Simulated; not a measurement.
# P2, PBE: a self-consistent calculation at fixed positions

Program: an electronic-structure code (development build), plane waves with its own PAW datasets. The system is an isolated atom, molecule or cluster in a periodic box.

## Input

Lengths are in Å, energies in eV and positions fractional. Keys for the starting density, mixing and convergence are left out.

```yaml
crystal:
  lattice:
    - [11.009962, 0.0, 0.0]
    - [0.0, 10.469106, 0.0]
    - [0.0, 0.0, 12.802192]
  atoms:
    - { symbol: P, position: [0.684871, 0.545589, 0.845923] }
    - { symbol: P, position: [0.633869, 0.72409, 0.912271] }
kpoints:
  mp_grid: { grid: [1, 1, 1], shift: [0.0, 0.0, 0.0] }
magnetization:
  spin_polarized: false
scf:
  occupations: { method: fermi_dirac }
  lower_state_search: "off"
hamiltonian:
  pseudopotentials: { kind: paw }
  xc: pbe
basis:
  ecutwfc: 420
```

## Result

- Free energy: -1509.0293 eV per cell, -754.5147 eV per atom (its zero depends on the PAW datasets)
- Energy extrapolated to zero smearing: -1509.0293 eV per cell
- Valence electrons: 10
- k-points at the start of the run: 1
- Spin: not polarised

Electrons near each atom are the smooth valence density's integral over a sphere (radii in Å: P 1.39). The spheres may overlap, only waves up to 11 Å⁻¹ are summed, and the values aren't ionic charges.

| Atom | Electrons |
|---|---|
| P 1 | 4.14 |
| P 2 | 4.14 |

Long-wave Fourier components of the smooth valence density, as its integral over the cell times exp(-iG·r), in electrons:

| h k l | d, Å | Re | Im |
|---|---|---|---|
| 0 0 1 | 12.802 | 6.68 | 6.34 |
| 1 0 0 | 11.010 | -4.90 | 7.65 |
| 0 1 0 | 10.469 | -5.15 | 5.83 |
| 1 0 1 | 8.348 | -8.40 | 2.07 |
| 1 0 -1 | 8.348 | 1.53 | 7.95 |
| 0 1 1 | 8.104 | -6.23 | 0.55 |
| 0 1 -1 | 8.104 | 0.29 | 8.07 |
| 1 1 0 | 7.587 | -2.13 | -7.46 |
| 1 -1 0 | 7.587 | 6.31 | -0.98 |
| 1 1 1 | 6.527 | 3.03 | -5.79 |
| 1 1 -1 | 6.527 | -6.70 | -3.95 |
| 1 -1 1 | 6.527 | 5.70 | 3.94 |
| 1 -1 -1 | 6.527 | 2.96 | -3.84 |
| 0 0 2 | 6.401 | 0.37 | 7.18 |

This state isn't known to be the ground state.
